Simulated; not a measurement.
# SrMnF3, a composed functional: a self-consistent calculation at fixed positions

Program: an electronic-structure code (development build), plane waves with its own PAW datasets. The cell is a known structure type with other elements put in, at an estimated volume. It was generated, and needn't be a real material.

## Input

Lengths are in Å, energies in eV and positions fractional. Keys for the starting density, mixing and convergence are left out.

```yaml
crystal:
  lattice:
    - [3.98394809, 0.0, 0.0]
    - [0.0, 3.98394809, 0.0]
    - [0.0, 0.0, 3.98394809]
  atoms:
    - { symbol: Sr, position: [0.5, 0.5, 0.5] }
    - { symbol: Mn, position: [0.0, 0.0, 0.0], spin: 4.5 }
    - { symbol: F, position: [0.5, 0.0, 0.0] }
    - { symbol: F, position: [0.0, 0.5, 0.0] }
    - { symbol: F, position: [0.0, 0.0, 0.5] }
kpoints:
  mp_grid: { grid: [3, 3, 3], shift: [0, 0, 0] }
magnetization:
  spin_polarized: true
scf:
  occupations: { method: methfessel_paxton, width: 0.0735 }
hamiltonian:
  pseudopotentials: { kind: paw }
  xc:
    exchange: pbe
    correlation: pbe
    exx: { coeff: 0.155, omega: 0.287 }
basis:
  ecutwfc: 420
```

## Result

The hybrid ran on the mesh above. Its free energy and density were then corrected to a 5×5×5 mesh, by adding the change that a PBE run showed between the two meshes.

- Free energy: -9871.5027 eV per cell, -1974.3005 eV per atom (its zero depends on the PAW datasets)
- Valence electrons: 46
- k-points at the start of the run: 4
- Spin: collinear
- Total spin moment of the cell: about 4.8 μB

Electrons near each atom are the smooth valence density's integral over a sphere (radii in Å: Sr 1.40, Mn 1.40, F 0.96). The spheres may overlap, only waves up to 11 Å⁻¹ are summed, and the values aren't ionic charges. The spin moments are the program's own, from other spheres that don't overlap.

| Atom | Electrons | Spin moment, μB |
|---|---|---|
| Sr 1 | 8.04 | -0.02 |
| Mn 2 | 15.05 | 3.84 |
| F 3 | 6.80 | 0.09 |
| F 4 | 6.80 | 0.09 |
| F 5 | 6.80 | 0.09 |

Long-wave Fourier components of the smooth valence density, as its integral over the cell times exp(-iG·r), in electrons:

| h k l | d, Å | Re | Im |
|---|---|---|---|
| 0 0 1 | 3.984 | 12.0 | 0.00 |
| 0 1 0 | 3.984 | 12.0 | 0.00 |
| 1 0 0 | 3.984 | 12.0 | 0.00 |
| 0 1 1 | 2.817 | 9.05 | 0.00 |
| 0 1 -1 | 2.817 | 9.05 | 0.00 |
| 1 0 1 | 2.817 | 9.05 | 0.00 |
| 1 0 -1 | 2.817 | 9.05 | 0.00 |
| 1 1 0 | 2.817 | 9.05 | 0.00 |
| 1 -1 0 | 2.817 | 9.05 | 0.00 |
| 1 1 1 | 2.300 | -8.15 | 0.00 |
| 1 1 -1 | 2.300 | -8.15 | 0.00 |
| 1 -1 1 | 2.300 | -8.15 | 0.00 |
| 1 -1 -1 | 2.300 | -8.15 | 0.00 |
| 0 0 2 | 1.992 | 21.9 | 0.00 |

This state isn't known to be the ground state.
